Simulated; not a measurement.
# Al8, PBEsol: a self-consistent calculation at fixed positions

Program: an electronic-structure code (development build), plane waves with its own PAW datasets. The cell is strained, with displaced atoms. It was generated, and needn't be a real material.

## Input

Lengths are in Å, energies in eV and positions fractional. Keys for the starting density, mixing and convergence are left out.

```yaml
crystal:
  lattice:
    - [-0.04753, 4.02328, 4.042144]
    - [1.97423, -1.962824, 3.969564]
    - [4.103409, 4.010699, -0.034949]
  atoms:
    - { symbol: Al, position: [0.004595, 0.083312, 0.010098] }
    - { symbol: Al, position: [0.990511, 0.033315, 0.526971] }
    - { symbol: Al, position: [0.001023, 0.467142, 0.756301] }
    - { symbol: Al, position: [0.029946, 0.483316, 0.223321] }
    - { symbol: Al, position: [0.497627, 0.95895, 0.015043] }
    - { symbol: Al, position: [0.564089, 0.045107, 0.468281] }
    - { symbol: Al, position: [0.474875, 0.526588, 0.761894] }
    - { symbol: Al, position: [0.423598, 0.547923, 0.273054] }
kpoints:
  mp_grid: { grid: [4, 4, 4], shift: [0.5, 0.5, 0.0] }
magnetization:
  spin_polarized: false
scf:
  occupations: { method: gaussian, width: 0.0517 }
  lower_state_search: "off"
hamiltonian:
  pseudopotentials: { kind: paw }
  xc: pbesol
basis:
  ecutwfc: 420
```

## Result

- Free energy: -4194.7405 eV per cell, -524.3426 eV per atom (its zero depends on the PAW datasets)
- Energy extrapolated to zero smearing: -4194.7382 eV per cell
- Valence electrons: 24
- k-points at the start of the run: 32
- Spin: not polarised

Electrons near each atom are the smooth valence density's integral over a sphere (radii in Å: Al 1.40). The spheres may overlap, only waves up to 11 Å⁻¹ are summed, and the values aren't ionic charges.

| Atom | Electrons |
|---|---|
| Al 1 | 2.33 |
| Al 2 | 2.23 |
| Al 3 | 2.29 |
| Al 4 | 2.28 |
| Al 5 | 2.19 |
| Al 6 | 2.16 |
| Al 7 | 2.15 |
| Al 8 | 2.27 |

Long-wave Fourier components of the smooth valence density, as its integral over the cell times exp(-iG·r), in electrons:

| h k l | d, Å | Re | Im |
|---|---|---|---|
| 0 0 1 | 4.957 | 0.29 | -0.29 |
| 1 0 1 | 4.845 | -0.39 | -0.27 |
| 1 0 0 | 4.713 | 0.33 | -0.66 |
| 0 1 0 | 4.575 | -0.23 | -0.93 |
| 1 1 0 | 4.013 | 0.14 | -0.36 |
| 0 1 -1 | 3.676 | -0.48 | 0.38 |
| 1 1 1 | 3.673 | -0.04 | -1.01 |
| 0 1 1 | 3.117 | -0.02 | -0.02 |
| 1 -1 1 | 3.063 | 0.13 | 0.58 |
| 1 0 2 | 2.868 | -0.02 | -0.04 |
| 1 -1 0 | 2.846 | -0.18 | 1.21 |
| 1 0 -1 | 2.786 | 0.26 | -0.34 |
| 1 1 -1 | 2.758 | -0.47 | -0.65 |
| 2 0 1 | 2.727 | 0.21 | 0.29 |

This state isn't known to be the ground state.
